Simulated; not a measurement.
# Ti2Li2S4, r2SCAN +U: a self-consistent calculation at fixed positions

Program: an electronic-structure code (development build), plane waves with its own PAW datasets. The cell is a known structure type with other elements put in, at an estimated volume. It was generated, and needn't be a real material.

## Input

Lengths are in Å, energies in eV and positions fractional. Keys for the starting density, mixing and convergence are left out.

```yaml
crystal:
  lattice:
    - [0.0, 5.83394215, 0.0]
    - [-3.36823082, 3.88929138, 6.66072559]
    - [0.0, 3.88929138, 6.66072559]
  atoms:
    - { symbol: Ti, position: [0.0, 0.0, 0.0], spin: 1.0 }
    - { symbol: Ti, position: [0.5, 0.5, 0.5], spin: -1.0 }
    - { symbol: Li, position: [0.0, 0.0, 0.5] }
    - { symbol: Li, position: [0.5, 0.5, 0.0] }
    - { symbol: S, position: [0.452, 0.0, 0.822] }
    - { symbol: S, position: [0.952, 0.5, 0.322] }
    - { symbol: S, position: [0.048, 0.5, 0.678] }
    - { symbol: S, position: [0.548, 0.0, 0.178] }
kpoints:
  mp_grid: { grid: [4, 5, 6], shift: [0.0, 0.0, 0.5] }
magnetization:
  spin_polarized: true
scf:
  occupations: { method: cold, width: 0.0467 }
hamiltonian:
  pseudopotentials: { kind: paw }
  xc: r2scan
  hubbard:
    projectors: all-electron-ortho-atomic
    sites: [{ species: Ti, l: d, u: 3.17, j: 0.85 }]
basis:
  ecutwfc: 500
```

## Result

- Free energy: -9047.7420 eV per cell, -1130.9677 eV per atom (its zero depends on the PAW datasets)
- Energy extrapolated to zero smearing: -9047.7420 eV per cell
- Valence electrons: 54
- k-points at the start of the run: 60 (the crystal's symmetry wasn't imposed)
- Spin: collinear
- Total spin moment of the cell: about 0.0 μB

Electrons near each atom are the smooth valence density's integral over a sphere (radii in Å: Ti 1.40, Li 1.40, S 1.32). The spheres may overlap, only waves up to 11 Å⁻¹ are summed, and the values aren't ionic charges. The spin moments are the program's own, from other spheres that don't overlap.

| Atom | Electrons | Spin moment, μB |
|---|---|---|
| Ti 1 | 11.74 | 0.64 |
| Ti 2 | 11.74 | -0.64 |
| Li 3 | 2.35 | 0.01 |
| Li 4 | 2.35 | -0.01 |
| S 5 | 5.74 | 0.00 |
| S 6 | 5.74 | 0.00 |
| S 7 | 5.74 | 0.00 |
| S 8 | 5.74 | 0.00 |

Long-wave Fourier components of the smooth valence density, as the integral over the cell of the density times exp(-iG·r), in electrons:

| h k l | d, Å | Re | Im |
|---|---|---|---|
| 0 1 1 | 6.661 | 25.1 | 0.00 |
| 0 2 2 | 3.330 | 11.5 | 0.00 |
| 1 0 1 | 2.886 | 9.23 | 0.00 |
| 1 2 1 | 2.886 | 9.23 | 0.00 |
| 2 1 1 | 2.886 | 9.23 | 0.00 |
| 1 1 0 | 2.800 | 8.20 | 0.00 |
| 1 -1 0 | 2.800 | 8.20 | 0.00 |
| 2 2 2 | 2.800 | 8.21 | 0.00 |
| 1 1 2 | 2.519 | 22.0 | 0.00 |
| 1 3 2 | 2.519 | 22.0 | 0.00 |
| 2 0 0 | 2.519 | 22.1 | 0.00 |
| 1 0 -1 | 2.356 | 4.15 | 0.00 |
| 1 -2 -1 | 2.356 | 4.15 | 0.00 |
| 2 3 3 | 2.356 | 4.16 | 0.00 |

This state isn't known to be the ground state.
